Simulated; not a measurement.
# Zn4Y4, PBEsol: a self-consistent calculation at fixed positions

Program: an electronic-structure code (development build), plane waves with its own PAW datasets. The cell is a slab in vacuum. It was generated, and needn't be a real material.

## Input

Lengths are in Å, energies in eV and positions fractional. Keys for the starting density, mixing and convergence are left out.

```yaml
crystal:
  lattice:
    - [3.55199, 0.0, 0.0]
    - [0.030061, 3.581903, 0.0]
    - [0.0, 0.0, 29.35772716]
  atoms:
    - { symbol: Zn, position: [0.504256, 0.454055, 0.28953195] }
    - { symbol: Zn, position: [0.530348, 0.524467, 0.40549148] }
    - { symbol: Zn, position: [0.556194, 0.591692, 0.52923713] }
    - { symbol: Zn, position: [0.528303, 0.5414, 0.65365571] }
    - { symbol: "Y", position: [0.038849, 0.971837, 0.35330716] }
    - { symbol: "Y", position: [0.081228, 0.029826, 0.47368187] }
    - { symbol: "Y", position: [0.062182, 0.100435, 0.5947766] }
    - { symbol: "Y", position: [0.052545, 0.056346, 0.71046805] }
kpoints:
  mp_grid: { grid: [5, 5, 1], shift: [0.5, 0.0, 0.0] }
magnetization:
  spin_polarized: false
scf:
  occupations: { method: fermi_dirac }
  lower_state_search: "off"
hamiltonian:
  pseudopotentials: { kind: paw }
  xc: pbesol
efield:
  axis: 3
  dipole_correction: true
basis:
  ecutwfc: 420
```

## Result

- Free energy: -28304.3228 eV per cell, -3538.0404 eV per atom (its zero depends on the PAW datasets)
- Energy extrapolated to zero smearing: -28304.1807 eV per cell
- Valence electrons: 92
- k-points at the start of the run: 13
- Spin: not polarised

Electrons near each atom are the smooth valence density's integral over a sphere (radii in Å: Zn 1.40, Y 1.40). The spheres may overlap, only waves up to 11 Å⁻¹ are summed, and the values aren't ionic charges.

| Atom | Electrons |
|---|---|
| Zn 1 | 10.95 |
| Zn 2 | 11.28 |
| Zn 3 | 11.27 |
| Zn 4 | 11.32 |
| Y 5 | 8.91 |
| Y 6 | 8.88 |
| Y 7 | 8.90 |
| Y 8 | 8.84 |

Long-wave Fourier components of the smooth valence density, as its integral over the cell times exp(-iG·r), in electrons:

| h k l | d, Å | Re | Im |
|---|---|---|---|
| 0 0 1 | 29.358 | -60.4 | -0.06 |
| 0 0 2 | 14.679 | 2.70 | 0.01 |
| 0 0 3 | 9.786 | 21.1 | 0.00 |
| 0 0 4 | 7.339 | -4.49 | 0.67 |
| 0 0 5 | 5.872 | -12.0 | -1.08 |
| 0 0 6 | 4.893 | 5.99 | -1.81 |
| 0 0 7 | 4.194 | 4.18 | 8.20 |
| 0 0 8 | 3.670 | 0.91 | -12.2 |
| 0 1 0 | 3.582 | -11.6 | 0.38 |
| 0 1 1 | 3.555 | 7.29 | 4.45 |
| 0 1 -1 | 3.555 | 6.90 | -10.0 |
| 1 0 0 | 3.552 | -13.0 | -2.11 |
| 1 0 1 | 3.526 | 9.07 | 8.67 |
| 1 0 -1 | 3.526 | 7.47 | -7.08 |

This state isn't known to be the ground state.
